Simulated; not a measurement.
# HgPd, r2SCAN: a self-consistent calculation at fixed positions

Program: an electronic-structure code (development build), plane waves with its own PAW datasets. The cell is strained, with displaced atoms. It was generated, and needn't be a real material.

## Input

Lengths are in Å, energies in eV and positions fractional. Keys for the starting density, mixing and convergence are left out.

```yaml
crystal:
  lattice:
    - [2.978873, -0.092257, 0.079668]
    - [-0.092257, 2.976229, 0.02199]
    - [0.097466, 0.026902, 3.574217]
  atoms:
    - { symbol: Hg, position: [0.007834, 0.962014, 0.988069] }
    - { symbol: Pd, position: [0.502923, 0.500404, 0.493143] }
kpoints:
  mp_grid: { grid: [6, 6, 5], shift: [0.0, 0.5, 0.5] }
magnetization:
  spin_polarized: false
scf:
  occupations: { method: fermi_dirac, width: 0.0135 }
  lower_state_search: "off"
hamiltonian:
  pseudopotentials: { kind: paw }
  xc: r2scan
basis:
  ecutwfc: 500
```

## Result

- Free energy: -20813.7620 eV per cell, -10406.8810 eV per atom (its zero depends on the PAW datasets)
- Energy extrapolated to zero smearing: -20813.7617 eV per cell
- Valence electrons: 38
- k-points at the start of the run: 90
- Spin: not polarised

Electrons near each atom are the smooth valence density's integral over a sphere (radii in Å: Hg 1.40, Pd 1.40). The spheres may overlap, only waves up to 11 Å⁻¹ are summed, and the values aren't ionic charges.

| Atom | Electrons |
|---|---|
| Hg 1 | 18.86 |
| Pd 2 | 17.48 |

Long-wave Fourier components of the smooth valence density, as its integral over the cell times exp(-iG·r), in electrons:

| h k l | d, Å | Re | Im |
|---|---|---|---|
| 0 0 1 | 3.570 | 0.96 | 0.49 |
| 0 1 0 | 2.972 | 0.45 | 2.97 |
| 1 0 0 | 2.971 | 0.79 | -0.40 |
| 1 0 1 | 2.348 | 18.9 | 0.48 |
| 0 1 1 | 2.304 | 18.0 | 3.29 |
| 0 1 -1 | 2.265 | 18.0 | 1.11 |
| 1 0 -1 | 2.225 | 17.6 | -1.65 |
| 1 -1 0 | 2.170 | 16.8 | -2.62 |
| 1 1 0 | 2.038 | 15.5 | 1.34 |
| 1 -1 1 | 1.877 | 0.11 | -1.66 |
| 1 -1 -1 | 1.832 | -0.19 | -2.00 |
| 1 1 1 | 1.809 | -0.01 | 1.57 |
| 0 0 2 | 1.785 | 12.4 | 1.48 |
| 1 1 -1 | 1.734 | 0.16 | 1.06 |

This state isn't known to be the ground state.
